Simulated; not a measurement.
# Ba2AlTeBr6, PBE: a self-consistent calculation at fixed positions

Program: an electronic-structure code (development build), plane waves with its own PAW datasets. The cell is a slab in vacuum. It was generated, and needn't be a real material.

## Input

Lengths are in Å, energies in eV and positions fractional. Keys for the starting density, mixing and convergence are left out.

```yaml
crystal:
  lattice:
    - [6.936774, 0.0, 0.0]
    - [3.633649, 6.0338, 0.0]
    - [0.0, 0.0, 19.85456024]
  atoms:
    - { symbol: Ba, position: [0.31489, 0.263719, 0.3932721] }
    - { symbol: Ba, position: [0.933567, 0.982594, 0.53265704] }
    - { symbol: Al, position: [0.282989, 0.323292, 0.61692411] }
    - { symbol: Te, position: [0.653288, 0.62737, 0.46711559] }
    - { symbol: Br, position: [0.323696, 0.762857, 0.3830759] }
    - { symbol: Br, position: [0.474855, 0.462487, 0.52912265] }
    - { symbol: Br, position: [0.961988, 0.474137, 0.52895013] }
    - { symbol: Br, position: [0.815287, 0.744585, 0.39816362] }
    - { symbol: Br, position: [0.795044, 0.290158, 0.39719045] }
    - { symbol: Br, position: [0.418949, 0.919279, 0.5329543] }
kpoints:
  mp_grid: { grid: [3, 3, 1], shift: [0.5, 0.5, 0.0] }
magnetization:
  spin_polarized: false
scf:
  occupations: { method: fermi_dirac }
hamiltonian:
  pseudopotentials: { kind: paw }
  xc: pbe
basis:
  ecutwfc: 420
efield:
  axis: 3
  dipole_correction: true
```

## Result

- Free energy: -36112.7141 eV per cell, -3611.2714 eV per atom (its zero depends on the PAW datasets)
- Energy extrapolated to zero smearing: -36112.5806 eV per cell
- Valence electrons: 81
- k-points at the start of the run: 5
- Spin: not polarised

Electrons near each atom are the smooth valence density's integral over a sphere (radii in Å: Ba 1.40, Al 1.40, Te 1.40, Br 1.40). The spheres may overlap, only waves up to 11 Å⁻¹ are summed, and the values aren't ionic charges.

| Atom | Electrons |
|---|---|
| Ba 1 | 7.33 |
| Ba 2 | 7.36 |
| Al 3 | 1.82 |
| Te 4 | 15.19 |
| Br 5 | 6.19 |
| Br 6 | 6.34 |
| Br 7 | 6.52 |
| Br 8 | 6.47 |
| Br 9 | 6.27 |
| Br 10 | 6.41 |

Long-wave Fourier components of the smooth valence density, as its integral over the cell times exp(-iG·r), in electrons:

| h k l | d, Å | Re | Im |
|---|---|---|---|
| 0 0 1 | 19.855 | -70.8 | -14.2 |
| 0 0 2 | 9.927 | 46.2 | 20.2 |
| 0 0 3 | 6.618 | -20.1 | -15.3 |
| 1 1 0 | 6.085 | -2.55 | -13.7 |
| 0 1 0 | 6.034 | -11.0 | 7.98 |
| 1 0 0 | 5.942 | -8.12 | 8.70 |
| 1 1 1 | 5.818 | -1.69 | 14.1 |
| 1 1 -1 | 5.818 | 5.75 | 12.6 |
| 0 1 1 | 5.773 | 12.6 | -5.33 |
| 0 1 -1 | 5.773 | 7.77 | -10.9 |
| 1 0 1 | 5.693 | 9.75 | -6.89 |
| 1 0 -1 | 5.693 | 4.92 | -12.0 |
| 1 1 2 | 5.188 | 5.42 | -14.3 |
| 1 1 -2 | 5.188 | -6.94 | -10.3 |

This state isn't known to be the ground state.
